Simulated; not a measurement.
# Pd5Sr, PBEsol with spin-orbit coupling: a self-consistent calculation at fixed positions

Program: an electronic-structure code (development build), plane waves with its own PAW datasets. The cell is strained, with displaced atoms. It was generated, and needn't be a real material.

## Input

Lengths are in Å, energies in eV and positions fractional. Keys for the starting density, mixing and convergence are left out.

```yaml
crystal:
  lattice:
    - [2.658743, 4.665684, 0.033682]
    - [-2.699985, 4.689495, -0.10503]
    - [0.113206, -0.033618, 4.31803]
  atoms:
    - { symbol: Pd, position: [0.30848, 0.303206, 0.013441] }
    - { symbol: Pd, position: [0.620322, 0.668713, 0.978874] }
    - { symbol: Pd, position: [0.512308, 0.535897, 0.435651] }
    - { symbol: Pd, position: [0.513113, 0.994204, 0.494727] }
    - { symbol: Pd, position: [0.026252, 0.479664, 0.474247] }
    - { symbol: Sr, position: [0.986074, 0.977278, 0.999667] }
kpoints:
  mp_grid: { grid: [4, 4, 4], shift: [0.5, 0.0, 0.0] }
magnetization:
  noncollinear: true
  spin_orbit: true
scf:
  occupations: { method: fermi_dirac }
hamiltonian:
  pseudopotentials: { kind: paw_fr }
  xc: pbesol
basis:
  ecutwfc: 420
```

## Result

- Free energy: -38036.9275 eV per cell, -6339.4879 eV per atom (its zero depends on the PAW datasets)
- Energy extrapolated to zero smearing: -38036.8333 eV per cell
- Valence electrons: 100
- k-points at the start of the run: 32
- Spin: spinor wavefunctions, with every site's spin moment under 0.01 μB

Electrons near each atom are the smooth valence density's integral over a sphere (radii in Å: Pd 1.40, Sr 1.40). The spheres may overlap, only waves up to 11 Å⁻¹ are summed, and the values aren't ionic charges.

| Atom | Electrons |
|---|---|
| Pd 1 | 17.48 |
| Pd 2 | 17.54 |
| Pd 3 | 17.56 |
| Pd 4 | 17.47 |
| Pd 5 | 17.46 |
| Sr 6 | 8.10 |

Long-wave Fourier components of the smooth valence density, as its integral over the cell times exp(-iG·r), in electrons:

| h k l | d, Å | Re | Im |
|---|---|---|---|
| 1 1 0 | 4.677 | -23.8 | -6.45 |
| 0 1 0 | 4.663 | -19.7 | 1.88 |
| 1 0 0 | 4.630 | -24.2 | -3.14 |
| 0 0 1 | 4.313 | -6.62 | -7.77 |
| 0 1 -1 | 3.253 | 7.38 | -7.50 |
| 1 0 1 | 3.217 | 1.25 | -0.07 |
| 1 1 -1 | 3.195 | 5.21 | 1.39 |
| 1 1 1 | 3.147 | 6.89 | -2.19 |
| 1 0 -1 | 3.099 | 5.02 | -4.86 |
| 0 1 1 | 3.086 | 3.97 | 4.01 |
| 1 2 0 | 2.704 | 13.8 | 16.1 |
| 2 1 0 | 2.685 | 12.1 | 16.7 |
| 1 -1 0 | 2.677 | 14.3 | 8.43 |
| 2 2 0 | 2.338 | 21.9 | -9.99 |

This state isn't known to be the ground state.
